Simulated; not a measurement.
# Rh3Hf3Co4Sn2, r2SCAN: a self-consistent calculation at fixed positions

Program: an electronic-structure code (development build), plane waves with its own PAW datasets. The cell is a stack of two films. It was generated, and needn't be a real material.

## Input

Lengths are in Å, energies in eV and positions fractional. Keys for the starting density, mixing and convergence are left out.

```yaml
crystal:
  lattice:
    - [4.2971, 0.000139, -0.003561]
    - [0.000139, 4.293038, -0.000322]
    - [-0.009731, -0.00088, 11.739645]
  atoms:
    - { symbol: Rh, position: [0.309892, 0.892578, 0.218475] }
    - { symbol: Rh, position: [0.383358, 0.348782, 0.079781] }
    - { symbol: Rh, position: [0.839913, 0.349285, 0.237561] }
    - { symbol: Hf, position: [0.840993, 0.867518, 0.060038] }
    - { symbol: Hf, position: [0.532821, 0.563975, 0.558888] }
    - { symbol: Hf, position: [0.084351, 0.127958, 0.859721] }
    - { symbol: Co, position: [0.092209, 0.55052, 0.419024] }
    - { symbol: Co, position: [0.551694, 0.114351, 0.723038] }
    - { symbol: Co, position: [0.585367, 0.102791, 0.393295] }
    - { symbol: Co, position: [0.060337, 0.624348, 0.715285] }
    - { symbol: Sn, position: [0.0338, 0.05932, 0.576809] }
    - { symbol: Sn, position: [0.552648, 0.591888, 0.901391] }
kpoints:
  mp_grid: { grid: [4, 4, 2], shift: [0.5, 0.5, 0.0] }
magnetization:
  spin_polarized: false
scf:
  occupations: { method: fermi_dirac }
  lower_state_search: "off"
hamiltonian:
  pseudopotentials: { kind: paw }
  xc: r2scan
basis:
  ecutwfc: 500
```

## Result

- Free energy: -99044.4370 eV per cell, -8253.7031 eV per atom (its zero depends on the PAW datasets)
- Energy extrapolated to zero smearing: -99044.2000 eV per cell
- Valence electrons: 225
- k-points at the start of the run: 16
- Spin: not polarised

Electrons near each atom are the smooth valence density's integral over a sphere (radii in Å: Rh 1.40, Hf 1.40, Co 1.39, Sn 1.40). The spheres may overlap, only waves up to 11 Å⁻¹ are summed, and the values aren't ionic charges.

| Atom | Electrons |
|---|---|
| Rh 1 | 16.12 |
| Rh 2 | 16.36 |
| Rh 3 | 16.12 |
| Hf 4 | 24.02 |
| Hf 5 | 23.95 |
| Hf 6 | 24.03 |
| Co 7 | 16.47 |
| Co 8 | 16.64 |
| Co 9 | 16.45 |
| Co 10 | 16.66 |
| Sn 11 | 12.42 |
| Sn 12 | 12.60 |

Long-wave Fourier components of the smooth valence density, as its integral over the cell times exp(-iG·r), in electrons:

| h k l | d, Å | Re | Im |
|---|---|---|---|
| 0 0 1 | 11.740 | -0.01 | 6.99 |
| 0 0 2 | 5.870 | 2.30 | -11.2 |
| 1 0 0 | 4.297 | 0.83 | 1.01 |
| 0 1 0 | 4.293 | 3.52 | -6.54 |
| 1 0 -1 | 4.037 | 5.02 | -2.75 |
| 1 0 1 | 4.033 | 21.3 | 7.51 |
| 0 1 -1 | 4.032 | 21.0 | -1.31 |
| 0 1 1 | 4.032 | 23.2 | -1.30 |
| 0 0 3 | 3.913 | -10.5 | -11.5 |
| 1 0 -2 | 3.470 | -18.1 | -1.14 |
| 0 1 -2 | 3.465 | -33.5 | 10.3 |
| 0 1 2 | 3.465 | 4.64 | 20.8 |
| 1 0 2 | 3.465 | -2.22 | 21.7 |
| 1 1 0 | 3.037 | 7.72 | 13.6 |

This state isn't known to be the ground state.
